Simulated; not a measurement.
# TiGaCo2, PBE: a self-consistent calculation at fixed positions

Program: an electronic-structure code (development build), plane waves with its own PAW datasets. The cell is strained, with displaced atoms. It was generated, and needn't be a real material.

## Input

Lengths are in Å, energies in eV and positions fractional. Keys for the starting density, mixing and convergence are left out.

```yaml
crystal:
  lattice:
    - [0.04038, 2.883417, 2.895044]
    - [2.965845, 0.046267, 2.889158]
    - [2.974289, 2.885975, 0.037823]
  atoms:
    - { symbol: Ti, position: [0.498064, 0.520676, 0.484839] }
    - { symbol: Ga, position: [0.989248, 0.005425, 0.002289] }
    - { symbol: Co, position: [0.238936, 0.248101, 0.252981] }
    - { symbol: Co, position: [0.754594, 0.756894, 0.737628] }
kpoints:
  mp_grid: { grid: [5, 5, 5], shift: [0.5, 0.0, 0.5] }
magnetization:
  spin_polarized: false
scf:
  occupations: { method: fermi_dirac }
  lower_state_search: "off"
hamiltonian:
  pseudopotentials: { kind: paw }
  xc: pbe
basis:
  ecutwfc: 420
```

## Result

- Free energy: -16536.9854 eV per cell, -4134.2464 eV per atom (its zero depends on the PAW datasets)
- Energy extrapolated to zero smearing: -16536.9291 eV per cell
- Valence electrons: 59
- k-points at the start of the run: 63
- Spin: not polarised

Electrons near each atom are the smooth valence density's integral over a sphere (radii in Å: Ti 1.40, Ga 1.40, Co 1.39). The spheres may overlap, only waves up to 11 Å⁻¹ are summed, and the values aren't ionic charges.

| Atom | Electrons |
|---|---|
| Ti 1 | 11.29 |
| Ga 2 | 12.58 |
| Co 3 | 17.00 |
| Co 4 | 17.00 |

Long-wave Fourier components of the smooth valence density, as the integral over the cell of the density times exp(-iG·r), in electrons:

| h k l | d, Å | Re | Im |
|---|---|---|---|
| 1 1 1 | 3.390 | 0.92 | 0.34 |
| 0 0 1 | 3.331 | 0.45 | -0.94 |
| 1 0 0 | 3.328 | 3.00 | 0.58 |
| 0 1 0 | 3.318 | 2.51 | 0.69 |
| 0 1 1 | 2.949 | -8.84 | -1.04 |
| 1 1 0 | 2.873 | -8.75 | -0.66 |
| 1 0 1 | 2.861 | -8.79 | 0.00 |
| 1 1 2 | 2.071 | 31.7 | 1.65 |
| 1 2 1 | 2.069 | 31.6 | -0.50 |
| 1 0 -1 | 2.047 | 31.3 | -0.01 |
| 2 1 1 | 2.043 | 31.3 | 1.61 |
| 1 -1 0 | 2.037 | 31.2 | 2.10 |
| 0 1 -1 | 2.012 | 30.8 | -2.07 |
| 1 2 2 | 1.786 | 2.35 | 0.05 |

This state isn't known to be the ground state. Spin polarisation was switched off, and a magnetic state may lie much lower.
